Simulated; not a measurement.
# Pt3In3Gd3, PBE: a self-consistent calculation at fixed positions

Program: an electronic-structure code (development build), plane waves with its own PAW datasets. The cell is a crystal's, with a point defect. It was generated, and needn't be a real material.

## Input

Lengths are in Å, energies in eV and positions fractional. Keys for the starting density, mixing and convergence are left out.

```yaml
crystal:
  lattice:
    - [3.842817, 6.590931, 0.113339]
    - [-3.873972, 6.608919, 0.065968]
    - [0.024502, 0.053545, 3.923332]
  atoms:
    - { symbol: Pt, position: [0.011355, 0.980861, 0.540455] }
    - { symbol: Pt, position: [0.240669, 0.759237, 0.021954] }
    - { symbol: In, position: [0.746042, 0.017766, 0.026904] }
    - { symbol: In, position: [0.959879, 0.273363, 0.040491] }
    - { symbol: Gd, position: [0.586955, 0.418016, 0.489555] }
    - { symbol: Gd, position: [0.439117, 0.975612, 0.480439] }
    - { symbol: Gd, position: [0.025714, 0.600706, 0.478237] }
    - { symbol: Pt, position: [0.341594, 0.335239, 0.987751] }
    - { symbol: In, position: [0.657605, 0.703318, 0.933773] }
kpoints:
  mp_grid: { grid: [3, 3, 5], shift: [0.5, 0.0, 0.0] }
magnetization:
  spin_polarized: false
scf:
  occupations: { method: fermi_dirac }
  lower_state_search: "off"
hamiltonian:
  pseudopotentials: { kind: paw }
  xc: pbe
basis:
  ecutwfc: 420
```

## Result

- Free energy: -82343.5378 eV per cell, -9149.2820 eV per atom (its zero depends on the PAW datasets)
- Energy extrapolated to zero smearing: -82342.2660 eV per cell
- Valence electrons: 147
- k-points at the start of the run: 23
- Spin: not polarised

Electrons near each atom are the smooth valence density's integral over a sphere (radii in Å: Pt 1.40, In 1.40, Gd 1.40). The spheres may overlap, only waves up to 11 Å⁻¹ are summed, and the values aren't ionic charges.

| Atom | Electrons |
|---|---|
| Pt 1 | 17.10 |
| Pt 2 | 16.94 |
| In 3 | 11.66 |
| In 4 | 11.52 |
| Gd 5 | 15.88 |
| Gd 6 | 15.96 |
| Gd 7 | 15.90 |
| Pt 8 | 16.95 |
| In 9 | 11.81 |

Long-wave Fourier components of the smooth valence density, as its integral over the cell times exp(-iG·r), in electrons:

| h k l | d, Å | Re | Im |
|---|---|---|---|
| 0 1 0 | 6.676 | 4.25 | 6.55 |
| 1 0 0 | 6.647 | 0.19 | -7.24 |
| 1 1 0 | 6.598 | 11.1 | 9.22 |
| 0 0 1 | 3.922 | 1.98 | -1.75 |
| 1 -1 0 | 3.858 | -0.40 | -4.04 |
| 1 2 0 | 3.829 | 8.81 | -6.26 |
| 2 1 0 | 3.813 | 19.9 | 3.22 |
| 1 0 1 | 3.415 | -6.91 | -5.60 |
| 1 1 1 | 3.413 | -0.75 | 2.65 |
| 0 1 1 | 3.386 | -6.91 | -3.44 |
| 0 1 -1 | 3.377 | -1.70 | -5.26 |
| 1 0 -1 | 3.342 | -2.95 | -3.49 |
| 0 2 0 | 3.338 | 7.47 | 13.0 |
| 1 1 -1 | 3.332 | -3.32 | 2.56 |

This state isn't known to be the ground state.
